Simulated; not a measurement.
# Ga2Sb2Si, HSE06: a self-consistent calculation at fixed positions

Program: an electronic-structure code (development build), plane waves with its own PAW datasets. The cell is a crystal's, with a point defect. It was generated, and needn't be a real material.

## Input

Lengths are in Å, energies in eV and positions fractional. Keys for the starting density, mixing and convergence are left out.

```yaml
crystal:
  lattice:
    - [-3.1346, 6.252417, 3.191016]
    - [3.150488, 0.027629, 3.151646]
    - [3.18555, 3.1554, -0.007433]
  atoms:
    - { symbol: Ga, position: [0.972561, 0.936032, 0.014656] }
    - { symbol: Ga, position: [0.505209, 0.476972, 0.054225] }
    - { symbol: Sb, position: [0.116682, 0.379969, 0.240274] }
    - { symbol: Sb, position: [0.626559, 0.791639, 0.294953] }
    - { symbol: Si, position: [0.412669, 0.169431, 0.773295] }
kpoints:
  mp_grid: { grid: [2, 3, 3], shift: [0, 0, 0] }
magnetization:
  spin_polarized: false
scf:
  occupations: { method: fermi_dirac }
hamiltonian:
  pseudopotentials: { kind: paw }
  xc: hse06
basis:
  ecutwfc: 420
```

## Result

The hybrid ran on the mesh above. Its free energy and density were then corrected to a 3×5×5 mesh, by adding the change that a PBE run showed between the two meshes.

- Free energy: -21178.2361 eV per cell, -4235.6472 eV per atom (its zero depends on the PAW datasets)
- Valence electrons: 60
- k-points at the start of the run: 10
- Spin: not polarised

Electrons near each atom are the smooth valence density's integral over a sphere (radii in Å: Ga 1.40, Sb 1.40, Si 1.40). The spheres may overlap, only waves up to 11 Å⁻¹ are summed, and the values aren't ionic charges.

| Atom | Electrons |
|---|---|
| Ga 1 | 12.00 |
| Ga 2 | 12.20 |
| Sb 3 | 13.09 |
| Sb 4 | 13.26 |
| Si 5 | 3.10 |

Long-wave Fourier components of the smooth valence density, as its integral over the cell times exp(-iG·r), in electrons:

| h k l | d, Å | Re | Im |
|---|---|---|---|
| 1 0 0 | 7.281 | -2.32 | 1.37 |
| 0 1 1 | 3.819 | 2.68 | 7.47 |
| 1 0 1 | 3.799 | 4.04 | -0.34 |
| 0 1 0 | 3.796 | -4.81 | 3.88 |
| 0 0 1 | 3.664 | 17.3 | -22.8 |
| 1 1 1 | 3.653 | 14.3 | 21.3 |
| 2 0 0 | 3.641 | 21.0 | -16.2 |
| 1 -1 0 | 3.611 | 23.8 | 13.3 |
| 1 1 0 | 3.165 | -1.25 | 1.97 |
| 1 -1 -1 | 3.164 | -0.90 | 2.12 |
| 2 0 1 | 3.134 | -1.25 | 0.54 |
| 1 0 -1 | 2.919 | 1.41 | -1.13 |
| 2 1 1 | 2.898 | -0.79 | 8.14 |
| 2 -1 0 | 2.866 | -3.48 | 6.83 |

This state isn't known to be the ground state.
